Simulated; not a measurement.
# Pt2Sn2, a composed functional: a self-consistent calculation at fixed positions

Program: an electronic-structure code (development build), plane waves with its own PAW datasets. The cell is a known structure type with other elements put in, at an estimated volume, with no exact symmetry. It was generated, and needn't be a real material.

## Input

Lengths are in Å, energies in eV and positions fractional. Keys for the starting density, mixing and convergence are left out.

```yaml
crystal:
  lattice:
    - [4.24380443, -0.03116875, 0.10734151]
    - [-2.14889441, 3.60374016, 0.0612692]
    - [0.14238802, 0.17605407, 5.36581291]
  atoms:
    - { symbol: Pt, position: [0.135095, 0.08691, 0.014423] }
    - { symbol: Pt, position: [0.959428, 0.006524, 0.536965] }
    - { symbol: Sn, position: [0.469829, 0.684676, 0.270609] }
    - { symbol: Sn, position: [0.665062, 0.295562, 0.789915] }
kpoints:
  mp_grid: { grid: [5, 5, 4], shift: [0.0, 0.0, 0.5] }
magnetization:
  spin_polarized: false
scf:
  occupations: { method: fermi_dirac }
  lower_state_search: "off"
hamiltonian:
  pseudopotentials: { kind: paw }
  xc: { exchange: { rpbe: 0.18, pbe: 0.82 }, correlation: vwn5 }
basis:
  ecutwfc: 420
```

## Result

- Free energy: -37401.1396 eV per cell, -9350.2849 eV per atom (its zero depends on the PAW datasets)
- Energy extrapolated to zero smearing: -37401.1154 eV per cell
- Valence electrons: 64
- k-points at the start of the run: 50
- Spin: not polarised

Electrons near each atom are the smooth valence density's integral over a sphere (radii in Å: Pt 1.40, Sn 1.40). The spheres may overlap, only waves up to 11 Å⁻¹ are summed, and the values aren't ionic charges.

| Atom | Electrons |
|---|---|
| Pt 1 | 17.44 |
| Pt 2 | 17.28 |
| Sn 3 | 12.50 |
| Sn 4 | 12.72 |

Long-wave Fourier components of the smooth valence density, as its integral over the cell times exp(-iG·r), in electrons:

| h k l | d, Å | Re | Im |
|---|---|---|---|
| 0 0 1 | 5.352 | 1.71 | 1.88 |
| 1 -1 0 | 3.676 | 20.0 | 2.27 |
| 1 0 0 | 3.621 | 6.58 | 0.00 |
| 0 1 0 | 3.582 | 16.9 | -7.46 |
| 1 0 1 | 3.114 | -13.3 | -3.47 |
| 0 1 1 | 3.071 | 13.3 | -5.63 |
| 1 -1 1 | 3.047 | 11.4 | -14.8 |
| 1 -1 -1 | 3.014 | -14.0 | -3.27 |
| 1 0 -1 | 2.896 | 6.36 | -14.2 |
| 0 1 -1 | 2.891 | -15.5 | -10.5 |
| 0 0 2 | 2.676 | 4.73 | -0.68 |
| 1 0 2 | 2.237 | 17.7 | -14.6 |
| 0 1 2 | 2.214 | 17.4 | -10.3 |
| 1 -1 2 | 2.176 | 16.7 | -7.95 |

This state isn't known to be the ground state.
